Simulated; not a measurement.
# Cd2F6B2, a composed functional: a self-consistent calculation at fixed positions

Program: an electronic-structure code (development build), plane waves with its own PAW datasets. The cell is a known structure type with other elements put in, at an estimated volume. It was generated, and needn't be a real material.

## Input

Lengths are in Å, energies in eV and positions fractional. Keys for the starting density, mixing and convergence are left out.

```yaml
crystal:
  lattice:
    - [2.688789, 4.657114, 0.0]
    - [-2.688789, 4.657114, 0.0]
    - [0.0, -3.104742, 5.577875]
  atoms:
    - { symbol: Cd, position: [0.0, 0.0, 0.0] }
    - { symbol: Cd, position: [0.5, 0.5, 0.5] }
    - { symbol: F, position: [0.95, 0.25, 0.75] }
    - { symbol: F, position: [0.55, 0.95, 0.75] }
    - { symbol: F, position: [0.25, 0.55, 0.75] }
    - { symbol: F, position: [0.05, 0.75, 0.25] }
    - { symbol: F, position: [0.45, 0.05, 0.25] }
    - { symbol: F, position: [0.75, 0.45, 0.25] }
    - { symbol: B, position: [0.25, 0.25, 0.75] }
    - { symbol: B, position: [0.75, 0.75, 0.25] }
kpoints:
  mp_grid: { grid: [2, 2, 2], shift: [0, 0, 0] }
magnetization:
  spin_polarized: false
scf:
  occupations: { method: fermi_dirac }
hamiltonian:
  pseudopotentials: { kind: paw }
  xc: { preset: r2scan0, exx: 0.339 }
basis:
  ecutwfc: 500
```

## Result

The hybrid ran on the mesh above. Its free energy and density were then corrected to a 4×4×3 mesh, by adding the change that an r2SCAN run showed between the two meshes.

- Free energy: -21695.3753 eV per cell, -2169.5375 eV per atom (its zero depends on the PAW datasets)
- Valence electrons: 88
- k-points at the start of the run: 4
- Spin: not polarised

Electrons near each atom are the smooth valence density's integral over a sphere (radii in Å: Cd 1.40, F 0.96, B 1.15). The spheres may overlap, only waves up to 11 Å⁻¹ are summed, and the values aren't ionic charges.

| Atom | Electrons |
|---|---|
| Cd 1 | 18.55 |
| Cd 2 | 18.55 |
| F 3 | 6.76 |
| F 4 | 6.76 |
| F 5 | 6.76 |
| F 6 | 6.76 |
| F 7 | 6.76 |
| F 8 | 6.76 |
| B 9 | 2.87 |
| B 10 | 2.87 |

Long-wave Fourier components of the smooth valence density, as its integral over the cell times exp(-iG·r), in electrons:

| h k l | d, Å | Re | Im |
|---|---|---|---|
| 0 1 -1 | 4.069 | 23.6 | 0.00 |
| 1 0 -1 | 4.069 | 23.6 | 0.00 |
| 1 1 0 | 4.069 | 23.6 | 0.00 |
| 0 1 1 | 3.112 | 33.9 | 0.00 |
| 1 0 1 | 3.112 | 33.9 | 0.00 |
| 1 1 -2 | 3.112 | 33.9 | 0.00 |
| 0 0 2 | 2.789 | -7.36 | 0.00 |
| 1 2 -1 | 2.689 | 12.0 | 0.00 |
| 1 -1 0 | 2.689 | 12.0 | 0.00 |
| 2 1 -1 | 2.689 | 12.0 | 0.00 |
| 1 2 0 | 2.422 | -23.7 | 0.00 |
| 2 1 0 | 2.422 | 23.7 | 0.00 |
| 1 2 -2 | 2.422 | 23.7 | 0.00 |
| 1 -1 1 | 2.422 | -23.7 | 0.00 |

This state isn't known to be the ground state.
